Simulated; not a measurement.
# NiNaO2, LDA: a self-consistent calculation at fixed positions

Program: an electronic-structure code (development build), plane waves with its own PAW datasets. The cell is a known structure type with other elements put in, at an estimated volume. It was generated, and needn't be a real material.

## Input

Lengths are in Å, energies in eV and positions fractional. Keys for the starting density, mixing and convergence are left out.

```yaml
crystal:
  lattice:
    - [1.48394913, 2.57027379, 0.0]
    - [-1.48394913, 2.57027379, 0.0]
    - [0.0, -1.71351252, 5.40564692]
  atoms:
    - { symbol: Ni, position: [0.5, 0.5, 0.5] }
    - { symbol: Na, position: [0.0, 0.0, 0.0] }
    - { symbol: O, position: [0.235, 0.235, 0.705] }
    - { symbol: O, position: [0.765, 0.765, 0.295] }
kpoints:
  mp_grid: { grid: [7, 7, 4], shift: [0.5, 0.5, 0.5] }
magnetization:
  spin_polarized: false
scf:
  occupations: { method: fermi_dirac }
  lower_state_search: "off"
hamiltonian:
  pseudopotentials: { kind: paw }
  xc: lda
basis:
  ecutwfc: 420
```

## Result

- Free energy: -8349.7358 eV per cell, -2087.4340 eV per atom (its zero depends on the PAW datasets)
- Energy extrapolated to zero smearing: -8349.6625 eV per cell
- Valence electrons: 39
- k-points at the start of the run: 56
- Spin: not polarised

Electrons near each atom are the smooth valence density's integral over a sphere (radii in Å: Ni 1.38, Na 1.40, O 0.95). The spheres may overlap, only waves up to 11 Å⁻¹ are summed, and the values aren't ionic charges.

| Atom | Electrons |
|---|---|
| Ni 1 | 17.91 |
| Na 2 | 8.58 |
| O 3 | 5.55 |
| O 4 | 5.55 |

Long-wave Fourier components of the smooth valence density, as its integral over the cell times exp(-iG·r), in electrons:

| h k l | d, Å | Re | Im |
|---|---|---|---|
| 0 0 1 | 5.406 | -11.3 | 0.00 |
| 0 0 2 | 2.703 | 12.1 | 0.00 |
| 0 1 0 | 2.539 | -5.43 | 0.00 |
| 1 0 0 | 2.539 | -5.43 | 0.00 |
| 1 1 -1 | 2.539 | -5.43 | 0.00 |
| 0 1 -1 | 2.450 | 10.7 | 0.00 |
| 1 0 -1 | 2.450 | 10.7 | 0.00 |
| 1 1 0 | 2.450 | 10.7 | 0.00 |
| 0 1 1 | 2.171 | 22.9 | 0.00 |
| 1 0 1 | 2.171 | 22.9 | 0.00 |
| 1 1 -2 | 2.171 | 22.9 | 0.00 |
| 0 1 -2 | 2.014 | -2.50 | 0.00 |
| 1 0 -2 | 2.014 | -2.50 | 0.00 |
| 1 1 1 | 2.014 | -2.50 | 0.00 |

This state isn't known to be the ground state.
